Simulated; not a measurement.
# Ce2MnN3, PBE: a self-consistent calculation at fixed positions

Program: an electronic-structure code (development build), plane waves with its own PAW datasets. The cell matches entry 1005058 of the Crystallography Open Database, at 0.992 times its volume per atom.

## Input

Lengths are in Å, energies in eV and positions fractional. Keys for the starting density, mixing and convergence are left out.

```yaml
crystal:
  lattice:
    - [-1.86963916, 1.71735337, 6.21233698]
    - [1.86963916, -1.71735337, 6.21233698]
    - [1.86963916, 1.71735337, -6.21233698]
  atoms:
    - { symbol: Ce, position: [0.35332, 0.35332, 0.0] }
    - { symbol: Ce, position: [0.64668, 0.64668, 0.0] }
    - { symbol: Mn, position: [0.0, 0.0, 0.0] }
    - { symbol: "N", position: [0.0, 0.5, 0.5] }
    - { symbol: "N", position: [0.1638, 0.1638, 0.0] }
    - { symbol: "N", position: [0.8362, 0.8362, 0.0] }
kpoints:
  mp_grid: { grid: [5, 5, 7], shift: [0.5, 0.0, 0.5] }
magnetization:
  spin_polarized: true
scf:
  occupations: { method: methfessel_paxton, width: 0.108 }
hamiltonian:
  pseudopotentials: { kind: paw }
  xc: pbe
basis:
  ecutwfc: 420
```

## Result

- Free energy: -18209.4017 eV per cell, -3034.9003 eV per atom (its zero depends on the PAW datasets)
- Energy extrapolated to zero smearing: -18209.4017 eV per cell
- Valence electrons: 54
- k-points at the start of the run: 88
- Spin: collinear
- Total spin moment of the cell: about 1.8 μB

Electrons near each atom are the smooth valence density's integral over a sphere (radii in Å: Ce 1.40, Mn 1.40, N 1.02). The spheres may overlap, only waves up to 11 Å⁻¹ are summed, and the values aren't ionic charges. The spin moments are the program's own, from other spheres that don't overlap.

| Atom | Electrons | Spin moment, μB |
|---|---|---|
| Ce 1 | 9.49 | -0.12 |
| Ce 2 | 9.49 | -0.12 |
| Mn 3 | 15.44 | 1.73 |
| N 4 | 5.02 | 0.02 |
| N 5 | 4.85 | 0.02 |
| N 6 | 4.85 | 0.02 |

Long-wave Fourier components of the smooth valence density, as its integral over the cell times exp(-iG·r), in electrons:

| h k l | d, Å | Re | Im |
|---|---|---|---|
| 1 1 -1 | 6.212 | 8.81 | 0.00 |
| 1 0 -1 | 3.581 | 4.39 | 0.00 |
| 0 1 0 | 3.581 | 4.39 | 0.00 |
| 0 1 -1 | 3.311 | 11.9 | 0.00 |
| 1 0 0 | 3.311 | 11.9 | 0.00 |
| 2 2 -2 | 3.106 | 1.92 | 0.00 |
| 2 1 -2 | 2.775 | 7.56 | 0.00 |
| 1 2 -1 | 2.775 | 7.56 | 0.00 |
| 1 2 -2 | 2.644 | 13.0 | 0.00 |
| 2 1 -1 | 2.644 | 13.0 | 0.00 |
| 0 0 1 | 2.530 | 18.5 | 0.00 |
| 1 -1 0 | 2.530 | 18.5 | 0.00 |
| 1 1 0 | 2.343 | 2.01 | 0.00 |
| 1 1 -2 | 2.343 | 2.01 | 0.00 |

This state isn't known to be the ground state. An open f shell has many self-consistent states, and a run often ends in a higher one.
